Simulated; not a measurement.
# PbGeS4Li2, a composed functional: a self-consistent calculation at fixed positions

Program: an electronic-structure code (development build), plane waves with its own PAW datasets. The cell is disordered. It was generated, and needn't be a real material.

## Input

Lengths are in Å, energies in eV and positions fractional. Keys for the starting density, mixing and convergence are left out.

```yaml
crystal:
  lattice:
    - [5.337919, 0.103806, 0.042569]
    - [0.004036, 4.777798, -0.49766]
    - [-0.642778, 0.288002, 6.496197]
  atoms:
    - { symbol: Pb, position: [0.149994, 0.842614, 0.423631] }
    - { symbol: Ge, position: [0.678114, 0.089638, 0.237416] }
    - { symbol: S, position: [0.622051, 0.036612, 0.754314] }
    - { symbol: S, position: [0.274984, 0.744916, 0.892259] }
    - { symbol: S, position: [0.052612, 0.280232, 0.727218] }
    - { symbol: S, position: [0.818257, 0.660408, 0.987034] }
    - { symbol: Li, position: [0.192404, 0.318549, 0.143383] }
    - { symbol: Li, position: [0.619836, 0.518405, 0.551571] }
kpoints:
  mp_grid: { grid: [4, 4, 3], shift: [0.5, 0.0, 0.5] }
magnetization:
  spin_polarized: false
scf:
  occupations: { method: cold, width: 0.0458 }
  lower_state_search: "off"
hamiltonian:
  pseudopotentials: { kind: paw }
  xc: { exchange: r2scan, correlation: pbesol }
basis:
  ecutwfc: 500
```

## Result

- Free energy: -20287.3982 eV per cell, -2535.9248 eV per atom (its zero depends on the PAW datasets)
- Energy extrapolated to zero smearing: -20287.3981 eV per cell
- Valence electrons: 58
- k-points at the start of the run: 24
- Spin: not polarised

Electrons near each atom are the smooth valence density's integral over a sphere (radii in Å: Pb 1.40, Ge 1.40, S 1.32, Li 1.40). The spheres may overlap, only waves up to 11 Å⁻¹ are summed, and the values aren't ionic charges.

| Atom | Electrons |
|---|---|
| Pb 1 | 11.88 |
| Ge 2 | 12.55 |
| S 3 | 5.11 |
| S 4 | 5.08 |
| S 5 | 5.12 |
| S 6 | 5.10 |
| Li 7 | 2.51 |
| Li 8 | 2.45 |

Long-wave Fourier components of the smooth valence density, as its integral over the cell times exp(-iG·r), in electrons:

| h k l | d, Å | Re | Im |
|---|---|---|---|
| 0 0 1 | 6.497 | -1.97 | -5.66 |
| 1 0 0 | 5.317 | 2.58 | 2.67 |
| 0 1 0 | 4.795 | 13.5 | 3.39 |
| 1 0 -1 | 4.306 | -8.20 | 4.32 |
| 0 1 -1 | 3.969 | -2.58 | 6.67 |
| 1 0 1 | 3.947 | 2.09 | 7.40 |
| 0 1 1 | 3.756 | -6.08 | -11.2 |
| 1 1 0 | 3.586 | 5.79 | 8.49 |
| 1 -1 0 | 3.536 | -12.8 | 0.45 |
| 1 1 -1 | 3.286 | -20.9 | 6.13 |
| 0 0 2 | 3.249 | -6.49 | 4.59 |
| 1 -1 -1 | 3.127 | 1.62 | 0.73 |
| 1 -1 1 | 3.085 | -0.37 | 11.8 |
| 1 1 1 | 3.011 | 1.45 | -2.48 |

This state isn't known to be the ground state.
